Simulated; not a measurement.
# Se8C2YbNb3, a composed functional: a self-consistent calculation at fixed positions

Program: an electronic-structure code (development build), plane waves with its own PAW datasets. The cell is a crystal's, with a point defect. It was generated, and needn't be a real material.

## Input

Lengths are in Å, energies in eV and positions fractional. Keys for the starting density, mixing and convergence are left out.

```yaml
crystal:
  lattice:
    - [-0.142792, 6.843038, 0.169171]
    - [4.16364, -1.658754, 5.295309]
    - [3.068061, 3.225635, -5.23933]
  atoms:
    - { symbol: Se, position: [0.328546, 0.281311, 0.970431] }
    - { symbol: Se, position: [0.830739, 0.24705, 0.965567] }
    - { symbol: Se, position: [0.167681, 0.73872, 0.049365] }
    - { symbol: Se, position: [0.661159, 0.722606, 0.018972] }
    - { symbol: C, position: [0.023663, 0.003027, 0.982624] }
    - { symbol: C, position: [0.546834, 0.993036, 0.962922] }
    - { symbol: Se, position: [0.168393, 0.803684, 0.563939] }
    - { symbol: Se, position: [0.640177, 0.803756, 0.595265] }
    - { symbol: Se, position: [0.309433, 0.17893, 0.462238] }
    - { symbol: Se, position: [0.849051, 0.190347, 0.447824] }
    - { symbol: Yb, position: [0.456934, 0.525108, 0.332627], spin: 1.0 }
    - { symbol: Nb, position: [0.984772, 0.528372, 0.291309], spin: 1.0 }
    - { symbol: Nb, position: [0.052801, 0.489206, 0.647447], spin: 1.0 }
    - { symbol: Nb, position: [0.536189, 0.47602, 0.687554], spin: 1.0 }
kpoints:
  mp_grid: { grid: [3, 3, 3], shift: [0.5, 0.0, 0.5] }
magnetization:
  spin_polarized: true
scf:
  occupations: { method: fermi_dirac, width: 0.0556 }
hamiltonian:
  pseudopotentials: { kind: paw }
  xc:
    exchange: { pbe: { weight: 1.0, kappa: 0.454, mu: 0.2799 } }
    correlation: pbe
basis:
  ecutwfc: 420
```

## Result

- Free energy: -71970.5686 eV per cell, -5140.7549 eV per atom (its zero depends on the PAW datasets)
- Energy extrapolated to zero smearing: -71970.5258 eV per cell
- Valence electrons: 199
- k-points at the start of the run: 14
- Spin: collinear, with every site's spin moment under 0.01 μB

Electrons near each atom are the smooth valence density's integral over a sphere (radii in Å: Se 1.40, C 1.06, Yb 1.40, Nb 1.40). The spheres may overlap, only waves up to 11 Å⁻¹ are summed, and the values aren't ionic charges.

| Atom | Electrons |
|---|---|
| Se 1 | 15.08 |
| Se 2 | 14.96 |
| Se 3 | 15.05 |
| Se 4 | 15.04 |
| C 5 | 3.11 |
| C 6 | 3.23 |
| Se 7 | 15.33 |
| Se 8 | 15.26 |
| Se 9 | 15.10 |
| Se 10 | 15.10 |
| Yb 11 | 22.52 |
| Nb 12 | 11.44 |
| Nb 13 | 11.57 |
| Nb 14 | 11.46 |

Long-wave Fourier components of the smooth valence density, as its integral over the cell times exp(-iG·r), in electrons:

| h k l | d, Å | Re | Im |
|---|---|---|---|
| 0 1 0 | 6.267 | -31.8 | 3.81 |
| 1 0 0 | 6.136 | -9.38 | -8.93 |
| 0 0 1 | 5.732 | -13.8 | -4.01 |
| 1 0 1 | 5.352 | -3.78 | 9.21 |
| 0 1 -1 | 5.325 | 6.70 | -12.2 |
| 1 -1 1 | 5.208 | -0.23 | -6.13 |
| 1 -1 0 | 4.511 | 10.6 | 11.4 |
| 1 1 0 | 4.268 | 13.3 | -0.70 |
| 0 1 1 | 3.615 | 1.15 | 11.8 |
| 1 0 -1 | 3.556 | 9.10 | 5.20 |
| 1 1 1 | 3.453 | -1.68 | -7.44 |
| 1 -1 2 | 3.421 | -9.39 | 14.3 |
| 1 1 -1 | 3.395 | -6.68 | 14.3 |
| 1 -2 1 | 3.338 | -6.29 | 10.9 |

This state isn't known to be the ground state.
